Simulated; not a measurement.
# Rh3Th, a composed functional: a self-consistent calculation at fixed positions

Program: an electronic-structure code (development build), plane waves with its own PAW datasets. The cell matches entry 1522560 of the Crystallography Open Database, at 1.002 times its volume per atom.

## Input

Lengths are in Å, energies in eV and positions fractional. Keys for the starting density, mixing and convergence are left out.

```yaml
crystal:
  lattice:
    - [4.14947328, 0.0, 0.0]
    - [0.0, 4.14947328, 0.0]
    - [0.0, 0.0, 4.14947328]
  atoms:
    - { symbol: Rh, position: [0.0, 0.5, 0.5] }
    - { symbol: Rh, position: [0.5, 0.0, 0.5] }
    - { symbol: Rh, position: [0.5, 0.5, 0.0] }
    - { symbol: Th, position: [0.0, 0.0, 0.0] }
kpoints:
  mp_grid: { grid: [4, 4, 4], shift: [0.0, 0.0, 0.0] }
magnetization:
  spin_polarized: false
scf:
  occupations: { method: fermi_dirac, width: 0.0202 }
  lower_state_search: "off"
hamiltonian:
  pseudopotentials: { kind: paw }
  xc:
    exchange: { pbe: { weight: 1.0, kappa: 1.023, mu: 0.1197 } }
    correlation: pbesol
basis:
  ecutwfc: 420
```

## Result

- Free energy: -32063.7721 eV per cell, -8015.9430 eV per atom (its zero depends on the PAW datasets)
- Energy extrapolated to zero smearing: -32063.7707 eV per cell
- Valence electrons: 63
- k-points at the start of the run: 10
- Spin: not polarised

Electrons near each atom are the smooth valence density's integral over a sphere (radii in Å: Rh 1.40, Th 1.40). The spheres may overlap, only waves up to 11 Å⁻¹ are summed, and the values aren't ionic charges.

| Atom | Electrons |
|---|---|
| Rh 1 | 16.27 |
| Rh 2 | 16.27 |
| Rh 3 | 16.27 |
| Th 4 | 8.79 |

Long-wave Fourier components of the smooth valence density, as its integral over the cell times exp(-iG·r), in electrons:

| h k l | d, Å | Re | Im |
|---|---|---|---|
| 0 0 1 | 4.149 | -6.78 | 0.00 |
| 0 1 0 | 4.149 | -6.78 | 0.00 |
| 1 0 0 | 4.149 | -6.78 | 0.00 |
| 0 1 1 | 2.934 | -6.83 | 0.00 |
| 0 1 -1 | 2.934 | -6.83 | 0.00 |
| 1 0 1 | 2.934 | -6.83 | 0.00 |
| 1 0 -1 | 2.934 | -6.83 | 0.00 |
| 1 1 0 | 2.934 | -6.83 | 0.00 |
| 1 -1 0 | 2.934 | -6.83 | 0.00 |
| 1 1 1 | 2.396 | 27.7 | 0.00 |
| 1 1 -1 | 2.396 | 27.7 | 0.00 |
| 1 -1 1 | 2.396 | 27.7 | 0.00 |
| 1 -1 -1 | 2.396 | 27.7 | 0.00 |
| 0 0 2 | 2.075 | 22.3 | 0.00 |

This state isn't known to be the ground state.
